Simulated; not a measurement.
# N8, PBE: a self-consistent calculation at fixed positions

Program: an electronic-structure code (development build), plane waves with its own PAW datasets. The cell is strained, with displaced atoms. It was generated, and needn't be a real material.

## Input

Lengths are in Å, energies in eV and positions fractional. Keys for the starting density, mixing and convergence are left out.

```yaml
crystal:
  lattice:
    - [5.90680989, -0.01367001, 0.03592681]
    - [-0.01367001, 5.6563172, 0.03523454]
    - [0.03592681, 0.03523454, 5.70124825]
  atoms:
    - { symbol: "N", position: [0.05859719, 0.05679715, 0.04582422] }
    - { symbol: "N", position: [0.44774709, 0.9276914, 0.5488219] }
    - { symbol: "N", position: [0.55837315, 0.43313304, 0.95983841] }
    - { symbol: "N", position: [0.94198907, 0.56761575, 0.46337394] }
    - { symbol: "N", position: [0.93286329, 0.96336213, 0.95536524] }
    - { symbol: "N", position: [0.5601013, 0.04356436, 0.44009388] }
    - { symbol: "N", position: [0.44184791, 0.55161656, 0.05240025] }
    - { symbol: "N", position: [0.03715679, 0.46199918, 0.55704891] }
kpoints:
  mp_grid: { grid: [3, 3, 3], shift: [0.5, 0.0, 0.0] }
magnetization:
  spin_polarized: false
scf:
  occupations: { method: fermi_dirac, width: 0.026 }
  lower_state_search: "off"
hamiltonian:
  pseudopotentials: { kind: paw }
  xc: pbe
basis:
  ecutwfc: 420
```

## Result

- Free energy: -3070.5656 eV per cell, -383.8207 eV per atom (its zero depends on the PAW datasets)
- Energy extrapolated to zero smearing: -3070.5656 eV per cell
- Valence electrons: 40
- k-points at the start of the run: 14
- Spin: not polarised

Electrons near each atom are the smooth valence density's integral over a sphere (radii in Å: N 1.02). The spheres may overlap, only waves up to 11 Å⁻¹ are summed, and the values aren't ionic charges.

| Atom | Electrons |
|---|---|
| N 1 | 5.71 |
| N 2 | 5.49 |
| N 3 | 5.53 |
| N 4 | 6.02 |
| N 5 | 5.71 |
| N 6 | 5.49 |
| N 7 | 5.53 |
| N 8 | 6.02 |

Long-wave Fourier components of the smooth valence density, as its integral over the cell times exp(-iG·r), in electrons:

| h k l | d, Å | Re | Im |
|---|---|---|---|
| 1 0 0 | 5.906 | 0.07 | 0.98 |
| 0 0 1 | 5.701 | 0.18 | -0.10 |
| 0 1 0 | 5.656 | 0.13 | 0.59 |
| 1 0 1 | 4.128 | -0.42 | 0.52 |
| 1 -1 0 | 4.095 | -0.49 | 0.35 |
| 1 0 -1 | 4.077 | -0.23 | -1.37 |
| 1 1 0 | 4.075 | 0.09 | -0.01 |
| 0 1 1 | 4.040 | 0.44 | -2.70 |
| 0 1 -1 | 3.990 | 0.48 | -1.63 |
| 1 1 1 | 3.343 | 23.8 | -0.07 |
| 1 -1 -1 | 3.326 | 23.4 | 1.10 |
| 1 -1 1 | 3.325 | 23.3 | -0.13 |
| 1 1 -1 | 3.288 | 22.9 | 0.70 |
| 2 0 0 | 2.953 | 19.1 | 0.68 |

This state isn't known to be the ground state.
